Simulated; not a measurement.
# CuC2N2S2, r2SCAN +U: a self-consistent calculation at fixed positions

Program: an electronic-structure code (development build), plane waves with its own PAW datasets. The cell matches entry 1559345 of the Crystallography Open Database, at 0.966 times its volume per atom.

## Input

Lengths are in Å, energies in eV and positions fractional. Keys for the starting density, mixing and convergence are left out.

```yaml
crystal:
  lattice:
    - [3.87132435, 0.0, 0.0]
    - [-2.22973161, 5.1281138, 0.0]
    - [0.51530859, 1.09249375, 5.8756548]
  atoms:
    - { symbol: Cu, position: [0.0, 0.0, 0.0] }
    - { symbol: C, position: [0.73998, 0.51547, 0.78756] }
    - { symbol: C, position: [0.26002, 0.48453, 0.21244] }
    - { symbol: "N", position: [0.12878, 0.28463, 0.15861] }
    - { symbol: "N", position: [0.87122, 0.71537, 0.84139] }
    - { symbol: S, position: [0.54961, 0.22294, 0.71543] }
    - { symbol: S, position: [0.45039, 0.77706, 0.28457] }
kpoints:
  mp_grid: { grid: [5, 4, 3], shift: [0.5, 0.0, 0.0] }
magnetization:
  spin_polarized: true
scf:
  occupations: { method: cold, width: 0.0233 }
hamiltonian:
  pseudopotentials: { kind: paw }
  xc: r2scan
  hubbard:
    projectors: all-electron-ortho-atomic
    sites: [{ species: Cu, l: d, u_eff: 3.44 }]
basis:
  ecutwfc: 500
```

## Result

- Free energy: -9713.3936 eV per cell, -1387.6277 eV per atom (its zero depends on the PAW datasets)
- Energy extrapolated to zero smearing: -9713.3936 eV per cell
- Valence electrons: 49
- k-points at the start of the run: 31
- Spin: collinear
- Total spin moment of the cell: about 1.0 μB

Electrons near each atom are the smooth valence density's integral over a sphere (radii in Å: Cu 1.40, C 1.06, N 1.02, S 1.32). The spheres may overlap, only waves up to 11 Å⁻¹ are summed, and the values aren't ionic charges. The spin moments are the program's own, from other spheres that don't overlap.

| Atom | Electrons | Spin moment, μB |
|---|---|---|
| Cu 1 | 18.92 | 0.56 |
| C 2 | 4.99 | 0.00 |
| C 3 | 4.99 | 0.00 |
| N 4 | 5.50 | 0.04 |
| N 5 | 5.50 | 0.04 |
| S 6 | 5.67 | 0.05 |
| S 7 | 5.67 | 0.05 |

Eigenvalues of the Hubbard occupation matrices (spin up; spin down):

- Cu 1 3d: 0.98 0.99 0.99 0.99 1.00; 0.50 0.99 0.99 0.99 1.00

Long-wave Fourier components of the smooth valence density, as the integral over the cell of the density times exp(-iG·r), in electrons:

| h k l | d, Å | Re | Im |
|---|---|---|---|
| 0 0 1 | 5.876 | 21.8 | 0.00 |
| 0 1 0 | 5.042 | 10.3 | 0.00 |
| 0 1 1 | 4.227 | 14.0 | 0.00 |
| 1 -1 0 | 3.686 | 17.7 | 0.00 |
| 0 1 -1 | 3.521 | 13.5 | 0.00 |
| 1 0 0 | 3.509 | 14.1 | 0.00 |
| 1 0 1 | 3.238 | 7.97 | 0.00 |
| 1 -1 1 | 3.161 | 31.6 | 0.00 |
| 1 -1 -1 | 3.085 | 3.56 | 0.00 |
| 0 0 2 | 2.938 | 3.32 | 0.00 |
| 1 0 -1 | 2.828 | 26.7 | 0.00 |
| 0 1 2 | 2.768 | 9.77 | 0.00 |
| 1 -2 0 | 2.629 | 10.2 | 0.00 |
| 0 2 0 | 2.521 | 7.86 | 0.00 |

This state isn't known to be the ground state.
